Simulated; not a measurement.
# F6PtCs2, r2SCAN: a self-consistent calculation at fixed positions

Program: an electronic-structure code (development build), plane waves with its own PAW datasets. The cell is a known structure type with other elements put in, at an estimated volume. It was generated, and needn't be a real material.

## Input

Lengths are in Å, energies in eV and positions fractional. Keys for the starting density, mixing and convergence are left out.

```yaml
crystal:
  lattice:
    - [6.092293, 0.0, 0.0]
    - [-3.046147, 5.276085, 0.0]
    - [0.0, 0.0, 4.907681]
  atoms:
    - { symbol: F, position: [0.15, 0.85, 0.25] }
    - { symbol: F, position: [0.15, 0.3, 0.25] }
    - { symbol: F, position: [0.7, 0.85, 0.25] }
    - { symbol: F, position: [0.85, 0.15, 0.75] }
    - { symbol: F, position: [0.3, 0.15, 0.75] }
    - { symbol: F, position: [0.85, 0.7, 0.75] }
    - { symbol: Pt, position: [0.0, 0.0, 0.0] }
    - { symbol: Cs, position: [0.3333, 0.6667, 0.74] }
    - { symbol: Cs, position: [0.6667, 0.3333, 0.26] }
kpoints:
  mp_grid: { grid: [4, 4, 4], shift: [0.0, 0.0, 0.5] }
magnetization:
  spin_polarized: false
scf:
  occupations: { method: fermi_dirac }
  lower_state_search: "off"
hamiltonian:
  pseudopotentials: { kind: paw }
  xc: r2scan
basis:
  ecutwfc: 500
```

## Result

- Free energy: -28770.9155 eV per cell, -3196.7684 eV per atom (its zero depends on the PAW datasets)
- Energy extrapolated to zero smearing: -28770.9155 eV per cell
- Valence electrons: 78
- k-points at the start of the run: 20
- Spin: not polarised

Electrons near each atom are the smooth valence density's integral over a sphere (radii in Å: F 0.96, Pt 1.40, Cs 1.40). The spheres may overlap, only waves up to 11 Å⁻¹ are summed, and the values aren't ionic charges.

| Atom | Electrons |
|---|---|
| F 1 | 6.70 |
| F 2 | 6.70 |
| F 3 | 6.70 |
| F 4 | 6.70 |
| F 5 | 6.70 |
| F 6 | 6.70 |
| Pt 7 | 17.15 |
| Cs 8 | 6.70 |
| Cs 9 | 6.70 |

Long-wave Fourier components of the smooth valence density, as its integral over the cell times exp(-iG·r), in electrons:

| h k l | d, Å | Re | Im |
|---|---|---|---|
| 1 0 0 | 5.276 | 20.0 | 0.00 |
| 0 1 0 | 5.276 | 20.0 | 0.00 |
| 1 -1 0 | 5.276 | 20.0 | 0.00 |
| 0 0 1 | 4.908 | 13.5 | 0.00 |
| 1 0 1 | 3.593 | 11.4 | 0.00 |
| 1 0 -1 | 3.593 | 13.2 | 0.00 |
| 0 1 1 | 3.593 | 13.2 | 0.00 |
| 0 1 -1 | 3.593 | 11.4 | 0.00 |
| 1 -1 1 | 3.593 | 13.2 | 0.00 |
| 1 -1 -1 | 3.593 | 11.4 | 0.00 |
| 1 1 0 | 3.046 | 6.85 | 0.00 |
| 2 -1 0 | 3.046 | 6.85 | 0.00 |
| 1 -2 0 | 3.046 | 6.85 | 0.00 |
| 2 0 0 | 2.638 | -7.36 | 0.00 |

This state isn't known to be the ground state.
